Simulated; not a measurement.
# BF2Cl2, PBE: a self-consistent calculation at fixed positions

Program: an electronic-structure code (development build), plane waves with its own PAW datasets. The system is an isolated atom, molecule or cluster in a periodic box.

## Input

Lengths are in Å, energies in eV and positions fractional. Keys for the starting density, mixing and convergence are left out.

```yaml
crystal:
  lattice:
    - [11.455096, 0.0, 0.0]
    - [0.0, 11.455096, 0.0]
    - [0.0, 0.0, 11.455096]
  atoms:
    - { symbol: B, position: [0.5, 0.5, 0.5] }
    - { symbol: F, position: [0.57348173, 0.57348173, 0.57348173] }
    - { symbol: F, position: [0.57348173, 0.42651827, 0.42651827] }
    - { symbol: Cl, position: [0.414043876, 0.585956124, 0.414043876] }
    - { symbol: Cl, position: [0.414043876, 0.414043876, 0.585956124] }
kpoints:
  mp_grid: { grid: [1, 1, 1], shift: [0.0, 0.0, 0.0] }
magnetization:
  spin_polarized: false
scf:
  occupations: { method: fermi_dirac }
  lower_state_search: "off"
hamiltonian:
  pseudopotentials: { kind: paw }
  xc: pbe
basis:
  ecutwfc: 420
```

## Result

- Free energy: -3932.7047 eV per cell, -786.5409 eV per atom (its zero depends on the PAW datasets)
- Energy extrapolated to zero smearing: -3932.5842 eV per cell
- Valence electrons: 31
- k-points at the start of the run: 1
- Spin: not polarised

Electrons near each atom are the smooth valence density's integral over a sphere (radii in Å: B 1.15, F 0.96, Cl 1.28). The spheres may overlap, only waves up to 11 Å⁻¹ are summed, and the values aren't ionic charges.

| Atom | Electrons |
|---|---|
| B 1 | 4.76 |
| F 2 | 6.73 |
| F 3 | 6.73 |
| Cl 4 | 6.29 |
| Cl 5 | 6.29 |

Long-wave Fourier components of the smooth valence density, as its integral over the cell times exp(-iG·r), in electrons:

| h k l | d, Å | Re | Im |
|---|---|---|---|
| 0 0 1 | 11.455 | -26.5 | 0.00 |
| 0 1 0 | 11.455 | -26.5 | 0.00 |
| 1 0 0 | 11.455 | -26.5 | -0.49 |
| 0 1 1 | 8.100 | 23.3 | 0.00 |
| 0 1 -1 | 8.100 | 22.2 | 0.00 |
| 1 0 1 | 8.100 | 22.7 | 0.04 |
| 1 0 -1 | 8.100 | 22.7 | 0.04 |
| 1 1 0 | 8.100 | 22.7 | 0.04 |
| 1 -1 0 | 8.100 | 22.7 | 0.04 |
| 1 1 1 | 6.614 | -19.8 | -2.51 |
| 1 1 -1 | 6.614 | -19.3 | 3.10 |
| 1 -1 1 | 6.614 | -19.3 | 3.10 |
| 1 -1 -1 | 6.614 | -19.8 | -2.51 |
| 0 0 2 | 5.728 | 15.5 | 0.00 |

This state isn't known to be the ground state.
